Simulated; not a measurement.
# Pt4Sb8, r2SCAN: a self-consistent calculation at fixed positions

Program: an electronic-structure code (development build), plane waves with its own PAW datasets. The cell is strained, with displaced atoms. It was generated, and needn't be a real material.

## Input

Lengths are in Å, energies in eV and positions fractional. Keys for the starting density, mixing and convergence are left out.

```yaml
crystal:
  lattice:
    - [6.511098, 0.133879, -0.108587]
    - [0.133879, 6.411864, 0.004671]
    - [-0.108587, 0.004671, 6.239628]
  atoms:
    - { symbol: Pt, position: [0.002001, 0.011611, 0.019376] }
    - { symbol: Pt, position: [0.490167, 0.957181, 0.503736] }
    - { symbol: Pt, position: [0.47614, 0.460777, 0.029545] }
    - { symbol: Pt, position: [0.00075, 0.474291, 0.54109] }
    - { symbol: Sb, position: [0.359237, 0.370018, 0.390949] }
    - { symbol: Sb, position: [0.112117, 0.600183, 0.884948] }
    - { symbol: Sb, position: [0.86807, 0.113454, 0.628394] }
    - { symbol: Sb, position: [0.652585, 0.881996, 0.093427] }
    - { symbol: Sb, position: [0.587874, 0.634907, 0.620084] }
    - { symbol: Sb, position: [0.916786, 0.391236, 0.130847] }
    - { symbol: Sb, position: [0.14975, 0.858607, 0.334991] }
    - { symbol: Sb, position: [0.327433, 0.091093, 0.837717] }
kpoints:
  mp_grid: { grid: [3, 3, 3], shift: [0.0, 0.0, 0.0] }
magnetization:
  spin_polarized: false
scf:
  occupations: { method: tetrahedron }
  lower_state_search: "off"
hamiltonian:
  pseudopotentials: { kind: paw }
  xc: r2scan
basis:
  ecutwfc: 500
```

## Result

- Free energy: -102140.2371 eV per cell, -8511.6864 eV per atom (its zero depends on the PAW datasets)
- Valence electrons: 192
- k-points at the start of the run: 14
- Spin: not polarised

Electrons near each atom are the smooth valence density's integral over a sphere (radii in Å: Pt 1.40, Sb 1.40). The spheres may overlap, only waves up to 11 Å⁻¹ are summed, and the values aren't ionic charges.

| Atom | Electrons |
|---|---|
| Pt 1 | 17.56 |
| Pt 2 | 17.51 |
| Pt 3 | 17.08 |
| Pt 4 | 17.32 |
| Sb 5 | 13.34 |
| Sb 6 | 13.51 |
| Sb 7 | 13.20 |
| Sb 8 | 13.15 |
| Sb 9 | 13.46 |
| Sb 10 | 13.37 |
| Sb 11 | 13.36 |
| Sb 12 | 13.30 |

Long-wave Fourier components of the smooth valence density, as its integral over the cell times exp(-iG·r), in electrons:

| h k l | d, Å | Re | Im |
|---|---|---|---|
| 1 0 0 | 6.504 | 4.93 | -10.6 |
| 0 1 0 | 6.408 | 0.47 | -0.38 |
| 0 0 1 | 6.237 | 1.21 | 1.37 |
| 1 1 0 | 4.662 | -4.93 | -4.56 |
| 1 0 -1 | 4.580 | 10.9 | 1.39 |
| 0 1 1 | 4.475 | 2.80 | -0.62 |
| 1 -1 0 | 4.473 | -0.03 | 11.9 |
| 0 1 -1 | 4.464 | -0.08 | -3.12 |
| 1 0 1 | 4.427 | 8.29 | 0.32 |
| 1 1 -1 | 3.775 | 13.5 | 16.9 |
| 1 1 1 | 3.694 | 23.9 | 1.29 |
| 1 -1 -1 | 3.679 | 26.0 | -1.02 |
| 1 -1 1 | 3.592 | 19.2 | -8.97 |
| 2 0 0 | 3.252 | 42.7 | 3.53 |

This state isn't known to be the ground state.
